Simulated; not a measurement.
# K2Mn2O8, a composed functional: a self-consistent calculation at fixed positions

Program: an electronic-structure code (development build), plane waves with its own PAW datasets. The cell is a known structure type with other elements put in, then strained and with its atoms displaced. It was generated, and needn't be a real material.

## Input

Lengths are in Å, energies in eV and positions fractional. Keys for the starting density, mixing and convergence are left out.

```yaml
crystal:
  lattice:
    - [0.005649, 5.511392, 0.000254]
    - [5.509354, 0.005649, -0.003909]
    - [2.761844, 2.758238, -6.107545]
  atoms:
    - { symbol: K, position: [0.135403, 0.332167, 0.243786] }
    - { symbol: K, position: [0.885794, 0.658066, 0.72942] }
    - { symbol: Mn, position: [0.403587, 0.116947, 0.74551] }
    - { symbol: Mn, position: [0.631292, 0.866907, 0.250387] }
    - { symbol: O, position: [0.442228, 0.278471, 0.895626] }
    - { symbol: O, position: [0.769234, 0.669152, 0.398915] }
    - { symbol: O, position: [0.150802, 0.800858, 0.91353] }
    - { symbol: O, position: [0.310509, 0.902538, 0.433432] }
    - { symbol: O, position: [0.600334, 0.721107, 0.10975] }
    - { symbol: O, position: [0.237884, 0.325524, 0.581611] }
    - { symbol: O, position: [0.817821, 0.18256, 0.075198] }
    - { symbol: O, position: [0.659252, 0.050812, 0.60185] }
kpoints:
  mp_grid: { grid: [4, 4, 3], shift: [0.0, 0.0, 0.5] }
magnetization:
  spin_polarized: false
scf:
  occupations: { method: fermi_dirac }
  lower_state_search: "off"
hamiltonian:
  pseudopotentials: { kind: paw }
  xc: { exchange: b88, correlation: lda }
basis:
  ecutwfc: 420
```

## Result

- Free energy: -15598.6837 eV per cell, -1299.8903 eV per atom (its zero depends on the PAW datasets)
- Energy extrapolated to zero smearing: -15598.6761 eV per cell
- Valence electrons: 96
- k-points at the start of the run: 26
- Spin: not polarised

Electrons near each atom are the smooth valence density's integral over a sphere (radii in Å: K 1.40, Mn 1.40, O 0.95). The spheres may overlap, only waves up to 11 Å⁻¹ are summed, and the values aren't ionic charges.

| Atom | Electrons |
|---|---|
| K 1 | 7.87 |
| K 2 | 7.91 |
| Mn 3 | 16.79 |
| Mn 4 | 17.33 |
| O 5 | 5.55 |
| O 6 | 5.64 |
| O 7 | 5.45 |
| O 8 | 5.51 |
| O 9 | 5.69 |
| O 10 | 5.46 |
| O 11 | 5.53 |
| O 12 | 5.77 |

Long-wave Fourier components of the smooth valence density, as its integral over the cell times exp(-iG·r), in electrons:

| h k l | d, Å | Re | Im |
|---|---|---|---|
| 0 0 1 | 6.106 | -1.52 | 0.66 |
| 0 1 1 | 5.025 | 13.2 | 0.00 |
| 1 0 0 | 5.024 | -16.9 | 2.59 |
| 1 0 1 | 5.023 | 16.0 | 0.38 |
| 0 1 0 | 5.019 | 17.0 | 2.23 |
| 1 1 1 | 3.900 | -3.34 | 2.41 |
| 1 -1 0 | 3.892 | 1.45 | -1.15 |
| 1 1 2 | 3.288 | 34.3 | 3.22 |
| 1 1 0 | 3.286 | -34.2 | 3.42 |
| 1 -1 -1 | 3.284 | -34.5 | 6.46 |
| 1 -1 1 | 3.281 | 33.3 | -5.54 |
| 0 1 2 | 3.276 | -14.8 | -2.16 |
| 1 0 -1 | 3.274 | -13.3 | 3.80 |
| 1 0 2 | 3.274 | 17.3 | -2.40 |

This state isn't known to be the ground state.
